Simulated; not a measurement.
# Si2Fe2Te6, a composed functional: a self-consistent calculation at fixed positions

Program: an electronic-structure code (development build), plane waves with its own PAW datasets. The cell is a known structure type with other elements put in, at an estimated volume. It was generated, and needn't be a real material.

## Input

Lengths are in Å, energies in eV and positions fractional. Keys for the starting density, mixing and convergence are left out.

```yaml
crystal:
  lattice:
    - [6.685408, 0.0, 0.0]
    - [-3.342704, 5.789734, 0.0]
    - [-3.342704, 1.929911, 7.042887]
  atoms:
    - { symbol: Si, position: [0.5569, 0.4431, 0.6707] }
    - { symbol: Fe, position: [0.8313, 0.1687, 0.4939] }
    - { symbol: Fe, position: [0.1658, 0.8342, 0.4974] }
    - { symbol: Te, position: [0.5697, 0.0582, 0.7438] }
    - { symbol: Te, position: [0.9418, 0.7677, 0.7438] }
    - { symbol: Te, position: [0.2323, 0.4303, 0.7438] }
    - { symbol: Si, position: [0.4437, 0.5563, 0.3311] }
    - { symbol: Te, position: [0.4115, 0.917, 0.24] }
    - { symbol: Te, position: [0.083, 0.2545, 0.24] }
    - { symbol: Te, position: [0.7455, 0.5885, 0.24] }
kpoints:
  mp_grid: { grid: [2, 2, 2], shift: [0, 0, 0] }
magnetization:
  spin_polarized: false
scf:
  occupations: { method: fermi_dirac }
hamiltonian:
  pseudopotentials: { kind: paw }
  xc:
    exchange: pbe
    correlation: pbe
    exx: [{ coeff: 0.158, omega: 0.822 }, { coeff: 0.058 }]
basis:
  ecutwfc: 420
```

## Result

The hybrid ran on the mesh above. Its free energy and density were then corrected to a 3×3×3 mesh, by adding the change that a PBE run showed between the two meshes.

- Free energy: -52122.7349 eV per cell, -5212.2735 eV per atom (its zero depends on the PAW datasets)
- Valence electrons: 136
- k-points at the start of the run: 4
- Spin: not polarised

Electrons near each atom are the smooth valence density's integral over a sphere (radii in Å: Si 1.40, Fe 1.40, Te 1.40). The spheres may overlap, only waves up to 11 Å⁻¹ are summed, and the values aren't ionic charges.

| Atom | Electrons |
|---|---|
| Si 1 | 3.66 |
| Fe 2 | 15.23 |
| Fe 3 | 15.34 |
| Te 4 | 14.14 |
| Te 5 | 14.14 |
| Te 6 | 14.14 |
| Si 7 | 4.03 |
| Te 8 | 14.19 |
| Te 9 | 14.19 |
| Te 10 | 14.19 |

Long-wave Fourier components of the smooth valence density, as its integral over the cell times exp(-iG·r), in electrons:

| h k l | d, Å | Re | Im |
|---|---|---|---|
| 0 0 1 | 7.043 | -31.9 | -0.79 |
| 1 0 0 | 5.584 | 10.9 | -3.06 |
| 1 -1 -1 | 5.584 | 10.9 | 3.06 |
| 0 1 0 | 5.584 | 10.9 | 3.06 |
| 1 0 -1 | 5.077 | -12.8 | -1.59 |
| 1 -1 0 | 5.077 | -12.8 | 1.59 |
| 0 1 1 | 5.077 | -12.8 | 1.59 |
| 0 1 -1 | 3.902 | -9.89 | -1.36 |
| 1 0 1 | 3.902 | -9.89 | 1.36 |
| 1 -1 -2 | 3.902 | -9.89 | -1.36 |
| 0 0 2 | 3.521 | -39.9 | -5.10 |
| 1 0 -2 | 3.413 | 12.0 | 2.01 |
| 0 1 2 | 3.413 | 12.0 | -2.01 |
| 1 -1 1 | 3.413 | 12.0 | -2.01 |

This state isn't known to be the ground state.
